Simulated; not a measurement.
# B8N8Si, a composed functional: a self-consistent calculation at fixed positions

Program: an electronic-structure code (development build), plane waves with its own PAW datasets. The cell is a crystal's, with a point defect. It was generated, and needn't be a real material.

## Input

Lengths are in Å, energies in eV and positions fractional. Keys for the starting density, mixing and convergence are left out.

```yaml
crystal:
  lattice:
    - [-1.844101, 3.780029, 1.886947]
    - [3.815941, 0.017791, 3.866051]
    - [3.778043, 3.797105, 0.055688]
  atoms:
    - { symbol: B, position: [0.015205, 0.010689, 0.992488] }
    - { symbol: B, position: [0.007564, 0.985372, 0.507277] }
    - { symbol: B, position: [0.993501, 0.507596, 0.006513] }
    - { symbol: B, position: [0.995484, 0.473614, 0.513773] }
    - { symbol: B, position: [0.525249, 0.737435, 0.989053] }
    - { symbol: B, position: [0.489453, 0.750289, 0.50575] }
    - { symbol: B, position: [0.49877, 0.236862, 0.01456] }
    - { symbol: B, position: [0.500972, 0.239368, 0.49475] }
    - { symbol: "N", position: [0.130534, 0.178186, 0.108518] }
    - { symbol: "N", position: [0.131489, 0.192157, 0.634133] }
    - { symbol: "N", position: [0.121697, 0.703186, 0.104608] }
    - { symbol: "N", position: [0.136262, 0.682293, 0.63531] }
    - { symbol: "N", position: [0.614232, 0.92137, 0.141705] }
    - { symbol: "N", position: [0.597087, 0.919881, 0.636278] }
    - { symbol: "N", position: [0.600409, 0.427828, 0.143733] }
    - { symbol: "N", position: [0.647097, 0.447442, 0.613583] }
    - { symbol: Si, position: [0.742101, 0.073874, 0.783434] }
kpoints:
  mp_grid: { grid: [4, 4, 4], shift: [0.0, 0.0, 0.0] }
magnetization:
  spin_polarized: false
scf:
  occupations: { method: fermi_dirac }
  lower_state_search: "off"
hamiltonian:
  pseudopotentials: { kind: paw }
  xc: { exchange: { b88: 0.9, rpbe: 0.1 }, correlation: lyp }
basis:
  ecutwfc: 420
```

## Result

- Free energy: -4965.4149 eV per cell, -292.0832 eV per atom (its zero depends on the PAW datasets)
- Energy extrapolated to zero smearing: -4965.3672 eV per cell
- Valence electrons: 68
- k-points at the start of the run: 36
- Spin: not polarised

Electrons near each atom are the smooth valence density's integral over a sphere (radii in Å: B 1.15, N 1.02, Si 1.40). The spheres may overlap, only waves up to 11 Å⁻¹ are summed, and the values aren't ionic charges.

| Atom | Electrons |
|---|---|
| B 1 | 4.31 |
| B 2 | 3.56 |
| B 3 | 3.57 |
| B 4 | 3.94 |
| B 5 | 4.25 |
| B 6 | 4.03 |
| B 7 | 3.80 |
| B 8 | 3.98 |
| N 9 | 5.29 |
| N 10 | 5.56 |
| N 11 | 5.23 |
| N 12 | 5.32 |
| N 13 | 5.54 |
| N 14 | 5.57 |
| N 15 | 5.37 |
| N 16 | 5.34 |
| Si 17 | 8.43 |

Long-wave Fourier components of the smooth valence density, as its integral over the cell times exp(-iG·r), in electrons:

| h k l | d, Å | Re | Im |
|---|---|---|---|
| 0 1 0 | 4.619 | 2.32 | -0.12 |
| 0 1 1 | 4.590 | 1.57 | 1.95 |
| 0 0 1 | 4.341 | 0.90 | 2.87 |
| 1 0 0 | 4.328 | -1.01 | 1.01 |
| 1 0 1 | 3.784 | 0.03 | 0.88 |
| 1 1 1 | 3.507 | 0.02 | 1.19 |
| 1 -1 0 | 3.467 | -0.55 | 0.76 |
| 1 1 0 | 2.920 | -0.10 | -0.67 |
| 1 -1 -1 | 2.882 | 2.94 | 1.27 |
| 0 2 1 | 2.716 | 0.73 | -1.19 |
| 1 0 -1 | 2.644 | 0.80 | -1.78 |
| 1 1 2 | 2.570 | -1.03 | -0.69 |
| 1 -1 1 | 2.564 | -0.57 | -1.22 |
| 0 1 -1 | 2.562 | 1.32 | -0.37 |

This state isn't known to be the ground state.
